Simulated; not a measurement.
# Pt2Si2Yb, r2SCANh: a self-consistent calculation at fixed positions

Program: an electronic-structure code (development build), plane waves with its own PAW datasets. The cell is strained, with displaced atoms. It was generated, and needn't be a real material.

## Input

Lengths are in Å, energies in eV and positions fractional. Keys for the starting density, mixing and convergence are left out.

```yaml
crystal:
  lattice:
    - [0.052381, 4.06595, 0.052888]
    - [4.121701, 0.052381, 0.044953]
    - [2.03301, 1.995598, -5.04718]
  atoms:
    - { symbol: Pt, position: [0.737421, 0.24603, 0.499564] }
    - { symbol: Pt, position: [0.255439, 0.748246, 0.503808] }
    - { symbol: Si, position: [0.363776, 0.363865, 0.253137] }
    - { symbol: Si, position: [0.612741, 0.626902, 0.758859] }
    - { symbol: Yb, position: [0.015842, 0.003677, 0.994992], spin: 1.0 }
kpoints:
  mp_grid: { grid: [3, 3, 2], shift: [0, 0, 0] }
magnetization:
  spin_polarized: true
scf:
  occupations: { method: fermi_dirac }
hamiltonian:
  pseudopotentials: { kind: paw }
  xc: r2scanh
basis:
  ecutwfc: 500
```

## Result

The hybrid ran on the mesh above. Its free energy and density were then corrected to a 5×5×4 mesh, by adding the change that an r2SCAN run showed between the two meshes.

- Free energy: -40157.2796 eV per cell, -8031.4559 eV per atom (its zero depends on the PAW datasets)
- Valence electrons: 68
- k-points at the start of the run: 10
- Spin: collinear
- Total spin moment of the cell: about 0.5 μB

Electrons near each atom are the smooth valence density's integral over a sphere (radii in Å: Pt 1.40, Si 1.40, Yb 1.40). The spheres may overlap, only waves up to 11 Å⁻¹ are summed, and the values aren't ionic charges. The spin moments are the program's own, from other spheres that don't overlap.

| Atom | Electrons | Spin moment, μB |
|---|---|---|
| Pt 1 | 17.35 | 0.09 |
| Pt 2 | 17.36 | 0.09 |
| Si 3 | 3.89 | 0.02 |
| Si 4 | 3.85 | 0.01 |
| Yb 5 | 22.03 | 0.31 |

Long-wave Fourier components of the smooth valence density, as its integral over the cell times exp(-iG·r), in electrons:

| h k l | d, Å | Re | Im |
|---|---|---|---|
| 0 0 1 | 5.094 | -9.28 | 0.96 |
| 0 1 0 | 3.848 | 16.3 | -0.50 |
| 1 0 0 | 3.808 | 14.4 | -2.08 |
| 0 1 1 | 3.792 | 15.3 | 0.17 |
| 1 0 1 | 3.743 | 17.7 | -1.34 |
| 1 1 1 | 2.930 | -3.17 | -1.97 |
| 1 -1 0 | 2.857 | -3.11 | -1.22 |
| 0 1 -1 | 2.648 | 16.3 | -0.76 |
| 1 0 -1 | 2.639 | 16.7 | -1.85 |
| 0 1 2 | 2.594 | 16.4 | 0.56 |
| 1 1 0 | 2.577 | 33.2 | -1.08 |
| 1 0 2 | 2.574 | 14.1 | -0.55 |
| 0 0 2 | 2.547 | 31.7 | 0.64 |
| 1 1 2 | 2.505 | 32.4 | -0.52 |

This state isn't known to be the ground state.
